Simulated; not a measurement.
# AsICa2P, a composed functional: a self-consistent calculation at fixed positions

Program: an electronic-structure code (development build), plane waves with its own PAW datasets. The cell is a crystal's, with a point defect. It was generated, and needn't be a real material.

## Input

Lengths are in Å, energies in eV and positions fractional. Keys for the starting density, mixing and convergence are left out.

```yaml
crystal:
  lattice:
    - [2.342841, 4.014971, -0.002519]
    - [-2.227392, 3.948316, 0.080246]
    - [-2.405731, 1.369715, 7.841064]
  atoms:
    - { symbol: As, position: [0.508303, 0.01021, 0.48935] }
    - { symbol: I, position: [0.001604, 0.996514, 0.003098] }
    - { symbol: Ca, position: [0.212, 0.536914, 0.710723] }
    - { symbol: Ca, position: [0.757169, 0.486874, 0.300433] }
    - { symbol: P, position: [0.594429, 0.74688, 0.941361] }
kpoints:
  mp_grid: { grid: [5, 5, 3], shift: [0.0, 0.5, 0.0] }
magnetization:
  spin_polarized: false
scf:
  occupations: { method: cold, width: 0.0251 }
  lower_state_search: "off"
hamiltonian:
  pseudopotentials: { kind: paw }
  xc: { exchange: r2scan, correlation: pbe }
basis:
  ecutwfc: 500
```

## Result

- Free energy: -16796.8040 eV per cell, -3359.3608 eV per atom (its zero depends on the PAW datasets)
- Energy extrapolated to zero smearing: -16796.8043 eV per cell
- Valence electrons: 57
- k-points at the start of the run: 38
- Spin: not polarised

Electrons near each atom are the smooth valence density's integral over a sphere (radii in Å: As 1.40, I 1.40, Ca 1.40, P 1.39). The spheres may overlap, only waves up to 11 Å⁻¹ are summed, and the values aren't ionic charges.

| Atom | Electrons |
|---|---|
| As 1 | 14.06 |
| I 2 | 15.12 |
| Ca 3 | 8.33 |
| Ca 4 | 8.39 |
| P 5 | 4.51 |

Long-wave Fourier components of the smooth valence density, as its integral over the cell times exp(-iG·r), in electrons:

| h k l | d, Å | Re | Im |
|---|---|---|---|
| 0 0 1 | 7.782 | 0.34 | 0.44 |
| 1 0 0 | 3.940 | -0.22 | 2.29 |
| 1 1 0 | 3.910 | -0.97 | -0.87 |
| 0 0 2 | 3.891 | 14.6 | 3.70 |
| 0 1 1 | 3.884 | 0.93 | 2.44 |
| 1 0 -1 | 3.820 | 8.98 | -0.77 |
| 1 1 1 | 3.790 | 10.3 | -3.15 |
| 0 1 0 | 3.663 | 10.3 | 3.02 |
| 0 1 2 | 3.313 | 31.1 | 0.67 |
| 1 0 1 | 3.273 | 30.2 | 0.94 |
| 1 1 -1 | 3.257 | 30.9 | -2.26 |
| 1 0 -2 | 3.077 | 4.30 | 4.82 |
| 1 1 2 | 3.060 | 6.22 | -2.55 |
| 0 1 -1 | 2.939 | 5.25 | 3.01 |

This state isn't known to be the ground state.
